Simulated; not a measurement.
# ClBi2O4Yb, PBE +U: a self-consistent calculation at fixed positions

Program: an electronic-structure code (development build), plane waves with its own PAW datasets. The cell matches entry 1526506 of the Crystallography Open Database, at 1.035 times its volume per atom.

## Input

Lengths are in Å, energies in eV and positions fractional. Keys for the starting density, mixing and convergence are left out.

```yaml
crystal:
  lattice:
    - [3.8716982, 0.0, 0.0]
    - [0.0, 3.8716982, 0.0]
    - [0.0, 0.0, 8.9592013]
  atoms:
    - { symbol: Cl, position: [0.0, 0.0, 0.5] }
    - { symbol: Bi, position: [0.5, 0.5, 0.7194] }
    - { symbol: Bi, position: [0.5, 0.5, 0.2806] }
    - { symbol: O, position: [0.5, 0.0, 0.847] }
    - { symbol: O, position: [0.0, 0.5, 0.847] }
    - { symbol: O, position: [0.5, 0.0, 0.153] }
    - { symbol: O, position: [0.0, 0.5, 0.153] }
    - { symbol: Yb, position: [0.0, 0.0, 0.0] }
kpoints:
  mp_grid: { grid: [5, 5, 2], shift: [0.5, 0.5, 0.0] }
magnetization:
  spin_polarized: true
scf:
  occupations: { method: fermi_dirac }
hamiltonian:
  pseudopotentials: { kind: paw }
  xc: pbe
  hubbard:
    projectors: all-electron-ortho-atomic
    sites: [{ species: Yb, l: f, u_eff: 6.02 }]
basis:
  ecutwfc: 420
```

## Result

- Free energy: -41941.6551 eV per cell, -5242.7069 eV per atom (its zero depends on the PAW datasets)
- Energy extrapolated to zero smearing: -41941.6550 eV per cell
- Valence electrons: 85
- k-points at the start of the run: 12
- Spin: collinear
- Total spin moment of the cell: about 1.0 μB

Electrons near each atom are the smooth valence density's integral over a sphere (radii in Å: Cl 1.28, Bi 1.40, O 0.95, Yb 1.40). The spheres may overlap, only waves up to 11 Å⁻¹ are summed, and the values aren't ionic charges. The spin moments are the program's own, from other spheres that don't overlap.

| Atom | Electrons | Spin moment, μB |
|---|---|---|
| Cl 1 | 6.19 | 0.00 |
| Bi 2 | 12.71 | 0.00 |
| Bi 3 | 12.71 | 0.00 |
| O 4 | 5.69 | 0.01 |
| O 5 | 5.69 | 0.01 |
| O 6 | 5.69 | 0.01 |
| O 7 | 5.69 | 0.01 |
| Yb 8 | 21.93 | 0.96 |

Eigenvalues of the Hubbard occupation matrices (spin up; spin down):

- Yb 8 4f: 1.00 1.00 1.00 1.00 1.00 1.00 1.00; 0.06 1.00 1.00 1.00 1.00 1.00 1.00

Long-wave Fourier components of the smooth valence density, as its integral over the cell times exp(-iG·r), in electrons:

| h k l | d, Å | Re | Im |
|---|---|---|---|
| 0 0 1 | 8.959 | 24.3 | 0.00 |
| 0 0 2 | 4.480 | -2.51 | 0.00 |
| 0 1 0 | 3.872 | 3.76 | 0.00 |
| 1 0 0 | 3.872 | 3.76 | 0.00 |
| 0 1 1 | 3.554 | 17.1 | 0.00 |
| 0 1 -1 | 3.554 | 17.1 | 0.00 |
| 1 0 1 | 3.554 | 17.1 | 0.00 |
| 1 0 -1 | 3.554 | 17.1 | 0.00 |
| 0 0 3 | 2.986 | 3.80 | 0.00 |
| 0 1 2 | 2.929 | 33.6 | 0.00 |
| 0 1 -2 | 2.929 | 33.6 | 0.00 |
| 1 0 2 | 2.929 | 33.6 | 0.00 |
| 1 0 -2 | 2.929 | 33.6 | 0.00 |
| 1 1 0 | 2.738 | 15.6 | 0.00 |

This state isn't known to be the ground state.
